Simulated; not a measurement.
# Ag2AsKO4, r2SCAN0: a self-consistent calculation at fixed positions

Program: an electronic-structure code (development build), plane waves with its own PAW datasets. The cell is strained, with displaced atoms. It was generated, and needn't be a real material.

## Input

Lengths are in Å, energies in eV and positions fractional. Keys for the starting density, mixing and convergence are left out.

```yaml
crystal:
  lattice:
    - [-2.874651, 2.899188, 3.461995]
    - [2.892656, -2.867543, 3.450625]
    - [2.859785, 2.852677, -3.435616]
  atoms:
    - { symbol: Ag, position: [0.249837, 0.745204, 0.493074] }
    - { symbol: Ag, position: [0.747816, 0.249102, 0.492251] }
    - { symbol: As, position: [0.008195, 0.004352, 0.002751] }
    - { symbol: K, position: [0.483651, 0.496336, 0.991618] }
    - { symbol: O, position: [0.032524, 0.690149, 0.000961] }
    - { symbol: O, position: [0.302121, 0.306444, 0.332174] }
    - { symbol: O, position: [0.698773, 0.035558, 0.998446] }
    - { symbol: O, position: [0.963198, 0.972746, 0.677219] }
kpoints:
  mp_grid: { grid: [2, 2, 3], shift: [0, 0, 0] }
magnetization:
  spin_polarized: false
scf:
  occupations: { method: fermi_dirac }
hamiltonian:
  pseudopotentials: { kind: paw }
  xc: r2scan0
basis:
  ecutwfc: 500
```

## Result

The hybrid ran on the mesh above. Its free energy and density were then corrected to a 4×4×5 mesh, by adding the change that an r2SCAN run showed between the two meshes.

- Free energy: -23884.0855 eV per cell, -2985.5107 eV per atom (its zero depends on the PAW datasets)
- Valence electrons: 86
- k-points at the start of the run: 8
- Spin: not polarised

Electrons near each atom are the smooth valence density's integral over a sphere (radii in Å: Ag 1.40, As 1.40, K 1.40, O 0.95). The spheres may overlap, only waves up to 11 Å⁻¹ are summed, and the values aren't ionic charges.

| Atom | Electrons |
|---|---|
| Ag 1 | 18.04 |
| Ag 2 | 18.04 |
| As 3 | 17.58 |
| K 4 | 7.86 |
| O 5 | 5.82 |
| O 6 | 5.90 |
| O 7 | 5.84 |
| O 8 | 5.97 |

Long-wave Fourier components of the smooth valence density, as its integral over the cell times exp(-iG·r), in electrons:

| h k l | d, Å | Re | Im |
|---|---|---|---|
| 1 0 0 | 4.441 | 12.1 | -1.12 |
| 0 1 0 | 4.433 | 11.6 | -0.80 |
| 1 0 -1 | 4.410 | 13.0 | -0.91 |
| 0 1 -1 | 4.401 | 12.7 | -0.49 |
| 1 -1 0 | 4.078 | -7.48 | 1.11 |
| 0 0 1 | 4.057 | -6.73 | -1.07 |
| 1 1 -1 | 3.456 | -13.9 | 0.32 |
| 1 -1 -1 | 2.876 | 30.4 | -1.53 |
| 1 -1 1 | 2.876 | 30.0 | 1.18 |
| 1 1 0 | 2.644 | 35.9 | 12.9 |
| 2 0 -1 | 2.640 | 36.2 | -13.2 |
| 0 2 -1 | 2.633 | 35.8 | -13.5 |
| 1 1 -2 | 2.618 | 35.3 | 9.73 |
| 2 -1 0 | 2.420 | 2.41 | -9.60 |

This state isn't known to be the ground state.
